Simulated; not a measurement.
# Pd5Ce, a composed functional: a self-consistent calculation at fixed positions

Program: an electronic-structure code (development build), plane waves with its own PAW datasets. The cell is a crystal's, with a point defect. It was generated, and needn't be a real material.

## Input

Lengths are in Å, energies in eV and positions fractional. Keys for the starting density, mixing and convergence are left out.

```yaml
crystal:
  lattice:
    - [2.678342, 4.722363, 0.07718]
    - [-2.614362, 4.685424, 0.042048]
    - [0.027312, 0.053514, 4.32128]
  atoms:
    - { symbol: Pd, position: [0.357998, 0.300058, 0.978353] }
    - { symbol: Pd, position: [0.639284, 0.678261, 0.980535] }
    - { symbol: Pd, position: [0.986565, 0.021432, 0.007193] }
    - { symbol: Pd, position: [0.516226, 0.485394, 0.488098] }
    - { symbol: Pd, position: [0.492831, 0.993633, 0.498427] }
    - { symbol: Ce, position: [0.995221, 0.499656, 0.483832] }
kpoints:
  mp_grid: { grid: [4, 4, 4], shift: [0.5, 0.0, 0.0] }
magnetization:
  spin_polarized: false
scf:
  occupations: { method: fermi_dirac }
  lower_state_search: "off"
hamiltonian:
  pseudopotentials: { kind: paw }
  xc:
    exchange: { pbe: { weight: 1.0, kappa: 0.821, mu: 0.2718 } }
    correlation: lda
basis:
  ecutwfc: 420
```

## Result

- Free energy: -42014.1623 eV per cell, -7002.3604 eV per atom (its zero depends on the PAW datasets)
- Energy extrapolated to zero smearing: -42014.0834 eV per cell
- Valence electrons: 102
- k-points at the start of the run: 32
- Spin: not polarised

Electrons near each atom are the smooth valence density's integral over a sphere (radii in Å: Pd 1.40, Ce 1.40). The spheres may overlap, only waves up to 11 Å⁻¹ are summed, and the values aren't ionic charges.

| Atom | Electrons |
|---|---|
| Pd 1 | 17.51 |
| Pd 2 | 17.53 |
| Pd 3 | 17.09 |
| Pd 4 | 17.55 |
| Pd 5 | 17.67 |
| Ce 6 | 9.73 |

Long-wave Fourier components of the smooth valence density, as the integral over the cell of the density times exp(-iG·r), in electrons:

| h k l | d, Å | Re | Im |
|---|---|---|---|
| 1 1 0 | 4.702 | -7.11 | -3.55 |
| 1 0 0 | 4.639 | -25.9 | 2.18 |
| 0 1 0 | 4.586 | -3.95 | -3.54 |
| 0 0 1 | 4.320 | 7.06 | 1.11 |
| 1 1 1 | 3.222 | 5.60 | -2.56 |
| 1 0 1 | 3.199 | 16.5 | -1.98 |
| 0 1 1 | 3.146 | 7.97 | -2.01 |
| 0 1 -1 | 3.143 | 7.82 | -1.17 |
| 1 1 -1 | 3.143 | 5.58 | 2.16 |
| 1 0 -1 | 3.125 | 15.8 | 2.06 |
| 2 1 0 | 2.713 | 27.9 | 4.49 |
| 1 2 0 | 2.681 | 14.0 | -0.96 |
| 1 -1 0 | 2.646 | 26.4 | -1.06 |
| 2 2 0 | 2.351 | 20.6 | -0.92 |

This state isn't known to be the ground state. Spin polarisation was switched off, and a magnetic state may lie much lower.
